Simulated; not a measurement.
# N3Ru, a composed functional: a self-consistent calculation at fixed positions

Program: an electronic-structure code (development build), plane waves with its own PAW datasets. The cell is a crystal's, with a point defect. It was generated, and needn't be a real material.

## Input

Lengths are in Å, energies in eV and positions fractional. Keys for the starting density, mixing and convergence are left out.

```yaml
crystal:
  lattice:
    - [5.839524, 0.056394, -0.033242]
    - [0.056394, 5.726503, 0.002611]
    - [-0.033242, 0.002611, 5.860479]
  atoms:
    - { symbol: "N", position: [0.015106, 0.008138, 0.036501] }
    - { symbol: Ru, position: [0.468314, 0.992494, 0.565142] }
    - { symbol: "N", position: [0.53195, 0.509669, 0.97548] }
    - { symbol: "N", position: [0.982911, 0.536632, 0.488349] }
kpoints:
  mp_grid: { grid: [3, 3, 3], shift: [0.5, 0.0, 0.5] }
magnetization:
  spin_polarized: false
scf:
  occupations: { method: fermi_dirac }
  lower_state_search: "off"
hamiltonian:
  pseudopotentials: { kind: paw }
  xc: { exchange: { pbe: 0.71, rpbe: 0.29 }, correlation: pbesol }
basis:
  ecutwfc: 420
```

## Result

- Free energy: -7017.5061 eV per cell, -1754.3765 eV per atom (its zero depends on the PAW datasets)
- Energy extrapolated to zero smearing: -7017.0107 eV per cell
- Valence electrons: 31
- k-points at the start of the run: 14
- Spin: not polarised

Electrons near each atom are the smooth valence density's integral over a sphere (radii in Å: N 1.02, Ru 1.40). The spheres may overlap, only waves up to 11 Å⁻¹ are summed, and the values aren't ionic charges.

| Atom | Electrons |
|---|---|
| N 1 | 4.01 |
| Ru 2 | 14.29 |
| N 3 | 4.01 |
| N 4 | 4.01 |

Long-wave Fourier components of the smooth valence density, as its integral over the cell times exp(-iG·r), in electrons:

| h k l | d, Å | Re | Im |
|---|---|---|---|
| 0 0 1 | 5.860 | -8.04 | 4.76 |
| 1 0 0 | 5.838 | -8.70 | -1.74 |
| 0 1 0 | 5.726 | 9.06 | 1.73 |
| 1 0 -1 | 4.160 | 6.01 | 8.60 |
| 1 1 0 | 4.128 | -7.71 | -4.02 |
| 1 0 1 | 4.113 | 7.51 | -4.28 |
| 0 1 1 | 4.098 | -7.32 | 2.11 |
| 0 1 -1 | 4.093 | -6.82 | -4.87 |
| 1 -1 0 | 4.049 | -7.53 | -3.79 |
| 1 1 -1 | 3.387 | 18.4 | 4.68 |
| 1 1 1 | 3.364 | 20.4 | -3.51 |
| 1 -1 -1 | 3.345 | 18.8 | 6.12 |
| 1 -1 1 | 3.318 | 19.9 | -2.17 |
| 0 0 2 | 2.930 | 15.2 | -6.90 |

This state isn't known to be the ground state.
